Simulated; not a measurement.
# I4Tl2Ag2, PBE: a self-consistent calculation at fixed positions

Program: an electronic-structure code (development build), plane waves with its own PAW datasets. The cell matches entry 1509391 of the Crystallography Open Database, at 1.023 times its volume per atom.

## Input

Lengths are in Å, energies in eV and positions fractional. Keys for the starting density, mixing and convergence are left out.

```yaml
crystal:
  lattice:
    - [-4.2018, 4.2018, 3.859207]
    - [4.2018, -4.2018, 3.859207]
    - [4.2018, 4.2018, -3.859207]
  atoms:
    - { symbol: I, position: [0.682, 0.182, 0.864] }
    - { symbol: I, position: [0.182, 0.318, 0.5] }
    - { symbol: I, position: [0.318, 0.818, 0.136] }
    - { symbol: I, position: [0.818, 0.682, 0.5] }
    - { symbol: Tl, position: [0.25, 0.25, 0.0] }
    - { symbol: Tl, position: [0.75, 0.75, 0.0] }
    - { symbol: Ag, position: [0.25, 0.75, 0.5] }
    - { symbol: Ag, position: [0.75, 0.25, 0.5] }
kpoints:
  mp_grid: { grid: [3, 3, 3], shift: [0.0, 0.0, 0.0] }
magnetization:
  spin_polarized: false
scf:
  occupations: { method: fermi_dirac }
  lower_state_search: "off"
hamiltonian:
  pseudopotentials: { kind: paw }
  xc: pbe
basis:
  ecutwfc: 420
```

## Result

- Free energy: -68124.5842 eV per cell, -8515.5730 eV per atom (its zero depends on the PAW datasets)
- Energy extrapolated to zero smearing: -68124.5842 eV per cell
- Valence electrons: 132
- k-points at the start of the run: 6
- Spin: not polarised

Electrons near each atom are the smooth valence density's integral over a sphere (radii in Å: I 1.40, Tl 1.40, Ag 1.40). The spheres may overlap, only waves up to 11 Å⁻¹ are summed, and the values aren't ionic charges.

| Atom | Electrons |
|---|---|
| I 1 | 15.08 |
| I 2 | 15.08 |
| I 3 | 15.08 |
| I 4 | 15.08 |
| Tl 5 | 11.12 |
| Tl 6 | 11.12 |
| Ag 7 | 17.93 |
| Ag 8 | 17.93 |

Long-wave Fourier components of the smooth valence density, as its integral over the cell times exp(-iG·r), in electrons:

| h k l | d, Å | Re | Im |
|---|---|---|---|
| 0 0 1 | 5.942 | -22.5 | 0.00 |
| 1 -1 0 | 5.942 | -22.5 | 0.00 |
| 1 -1 1 | 4.202 | 15.0 | 0.00 |
| 1 -1 -1 | 4.202 | 15.0 | 0.00 |
| 1 1 -1 | 3.859 | 2.27 | 0.00 |
| 2 -1 -1 | 3.379 | -30.5 | 0.00 |
| 0 1 1 | 3.379 | 30.5 | 0.00 |
| 0 1 -2 | 3.379 | -30.5 | 0.00 |
| 1 0 1 | 3.379 | -30.5 | 0.00 |
| 1 0 -2 | 3.379 | 30.5 | 0.00 |
| 1 -2 0 | 3.379 | -30.5 | 0.00 |
| 1 -2 1 | 3.379 | 30.5 | 0.00 |
| 2 -1 0 | 3.379 | 30.5 | 0.00 |
| 0 2 -1 | 3.236 | 4.34 | 0.00 |

This state isn't known to be the ground state.
